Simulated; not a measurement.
# Sr2Cu3Cl2O4, PBE +U: a self-consistent calculation at fixed positions

Program: an electronic-structure code (development build), plane waves with its own PAW datasets. The cell is strained, with displaced atoms. It was generated, and needn't be a real material.

## Input

Lengths are in Å, energies in eV and positions fractional. Keys for the starting density, mixing and convergence are left out.

```yaml
crystal:
  lattice:
    - [0.100343, 5.195892, -0.0213]
    - [5.812968, 0.100343, -0.135232]
    - [3.112524, 2.672667, -6.285525]
  atoms:
    - { symbol: Sr, position: [0.377229, 0.352946, 0.294606] }
    - { symbol: Sr, position: [0.686801, 0.631301, 0.721259] }
    - { symbol: Cu, position: [0.537481, 0.014297, 0.97998], spin: 1.0 }
    - { symbol: Cu, position: [0.979877, 0.508335, 0.016308], spin: 1.0 }
    - { symbol: Cu, position: [0.031001, 0.047447, 0.954522], spin: 1.0 }
    - { symbol: Cl, position: [0.765863, 0.263843, 0.48036] }
    - { symbol: Cl, position: [0.227374, 0.749421, 0.505722] }
    - { symbol: O, position: [0.227873, 0.245734, 0.030847] }
    - { symbol: O, position: [0.282956, 0.765095, 0.009661] }
    - { symbol: O, position: [0.743244, 0.777847, 0.990068] }
    - { symbol: O, position: [0.723686, 0.23655, 0.016969] }
kpoints:
  mp_grid: { grid: [4, 4, 3], shift: [0.0, 0.0, 0.5] }
magnetization:
  spin_polarized: true
scf:
  occupations: { method: methfessel_paxton, width: 0.0206 }
hamiltonian:
  pseudopotentials: { kind: paw }
  xc: pbe
  hubbard:
    projectors: all-electron-ortho-atomic
    sites: [{ species: Cu, l: d, u_eff: 1.75 }]
basis:
  ecutwfc: 420
```

## Result

- Free energy: -31396.1451 eV per cell, -2854.1950 eV per atom (its zero depends on the PAW datasets)
- Energy extrapolated to zero smearing: -31396.1451 eV per cell
- Valence electrons: 115
- k-points at the start of the run: 26
- Spin: collinear
- Total spin moment of the cell: about 1.0 μB

Electrons near each atom are the smooth valence density's integral over a sphere (radii in Å: Sr 1.40, Cu 1.40, Cl 1.28, O 0.95). The spheres may overlap, only waves up to 11 Å⁻¹ are summed, and the values aren't ionic charges. The spin moments are the program's own, from other spheres that don't overlap.

| Atom | Electrons | Spin moment, μB |
|---|---|---|
| Sr 1 | 8.05 | 0.01 |
| Sr 2 | 8.10 | 0.00 |
| Cu 3 | 19.88 | 0.23 |
| Cu 4 | 18.79 | -0.17 |
| Cu 5 | 18.87 | 0.52 |
| Cl 6 | 6.26 | 0.00 |
| Cl 7 | 6.27 | 0.00 |
| O 8 | 5.61 | 0.12 |
| O 9 | 5.60 | 0.08 |
| O 10 | 5.75 | 0.07 |
| O 11 | 5.71 | 0.09 |

Long-wave Fourier components of the smooth valence density, as the integral over the cell of the density times exp(-iG·r), in electrons:

| h k l | d, Å | Re | Im |
|---|---|---|---|
| 0 0 1 | 6.202 | 58.9 | 3.28 |
| 0 1 1 | 5.357 | 8.41 | 2.98 |
| 0 1 0 | 5.163 | 8.46 | -6.13 |
| 1 0 1 | 4.802 | 4.64 | 6.19 |
| 1 0 0 | 4.779 | 9.01 | 4.43 |
| 1 1 1 | 3.942 | -14.1 | -2.94 |
| 1 -1 0 | 3.803 | -13.5 | -0.62 |
| 0 1 2 | 3.447 | 24.7 | 10.2 |
| 1 1 2 | 3.385 | -8.92 | 4.63 |
| 0 1 -1 | 3.294 | 25.5 | -11.3 |
| 1 -1 -1 | 3.281 | -9.62 | -0.51 |
| 1 1 0 | 3.271 | -11.0 | -3.48 |
| 1 0 2 | 3.245 | 18.8 | 1.74 |
| 1 0 -1 | 3.224 | 21.2 | 0.57 |

This state isn't known to be the ground state.
